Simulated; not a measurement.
# Tl2P2O8, PBE: a self-consistent calculation at fixed positions

Program: an electronic-structure code (development build), plane waves with its own PAW datasets. The cell is a slab in vacuum. It was generated, and needn't be a real material.

## Input

Lengths are in Å, energies in eV and positions fractional. Keys for the starting density, mixing and convergence are left out.

```yaml
crystal:
  lattice:
    - [8.462719, 0.0, 0.0]
    - [-0.340623, -4.807754, 0.0]
    - [0.0, 0.0, 20.75227155]
  atoms:
    - { symbol: Tl, position: [0.063985, 0.16015, 0.45030721] }
    - { symbol: Tl, position: [0.604714, 0.767608, 0.47937611] }
    - { symbol: P, position: [0.776826, 0.266118, 0.57520166] }
    - { symbol: P, position: [0.223388, 0.630744, 0.53905012] }
    - { symbol: O, position: [0.60752, 0.184624, 0.5666211] }
    - { symbol: O, position: [0.866049, 0.76002, 0.42479834] }
    - { symbol: O, position: [0.880962, 0.098867, 0.52753393] }
    - { symbol: O, position: [0.364037, 0.823623, 0.52089987] }
    - { symbol: O, position: [0.817909, 0.560342, 0.55446991] }
    - { symbol: O, position: [0.302158, 0.299439, 0.54208182] }
    - { symbol: O, position: [0.533929, 0.288607, 0.45935018] }
    - { symbol: O, position: [0.093589, 0.677176, 0.4877328] }
kpoints:
  mp_grid: { grid: [2, 4, 1], shift: [0.0, 0.5, 0.0] }
magnetization:
  spin_polarized: false
scf:
  occupations: { method: fermi_dirac }
hamiltonian:
  pseudopotentials: { kind: paw }
  xc: pbe
basis:
  ecutwfc: 420
efield:
  axis: 3
  dipole_correction: true
```

## Result

- Free energy: -28924.6955 eV per cell, -2410.3913 eV per atom (its zero depends on the PAW datasets)
- Energy extrapolated to zero smearing: -28924.5475 eV per cell
- Valence electrons: 84
- k-points at the start of the run: 4
- Spin: not polarised

Electrons near each atom are the smooth valence density's integral over a sphere (radii in Å: Tl 1.40, P 1.39, O 0.95). The spheres may overlap, only waves up to 11 Å⁻¹ are summed, and the values aren't ionic charges.

| Atom | Electrons |
|---|---|
| Tl 1 | 11.07 |
| Tl 2 | 10.99 |
| P 3 | 8.57 |
| P 4 | 7.35 |
| O 5 | 5.80 |
| O 6 | 5.25 |
| O 7 | 5.76 |
| O 8 | 5.83 |
| O 9 | 5.79 |
| O 10 | 5.44 |
| O 11 | 5.26 |
| O 12 | 5.74 |

Long-wave Fourier components of the smooth valence density, as its integral over the cell times exp(-iG·r), in electrons:

| h k l | d, Å | Re | Im |
|---|---|---|---|
| 0 0 1 | 20.752 | -79.6 | 0.93 |
| 0 0 2 | 10.376 | 67.3 | -1.60 |
| 1 0 0 | 8.442 | 2.33 | 8.01 |
| 1 0 1 | 7.819 | -2.94 | -10.5 |
| 1 0 -1 | 7.819 | -0.67 | -3.15 |
| 0 0 3 | 6.917 | -50.0 | 1.85 |
| 1 0 2 | 6.548 | 2.27 | 9.91 |
| 1 0 -2 | 6.548 | -1.42 | -2.75 |
| 1 0 3 | 5.351 | -0.52 | -6.73 |
| 1 0 -3 | 5.351 | 3.25 | 8.00 |
| 0 0 4 | 5.188 | 31.3 | -1.71 |
| 0 1 0 | 4.808 | 2.81 | -0.85 |
| 0 1 1 | 4.684 | 0.88 | -1.90 |
| 0 1 -1 | 4.684 | -6.32 | 2.32 |

This state isn't known to be the ground state.
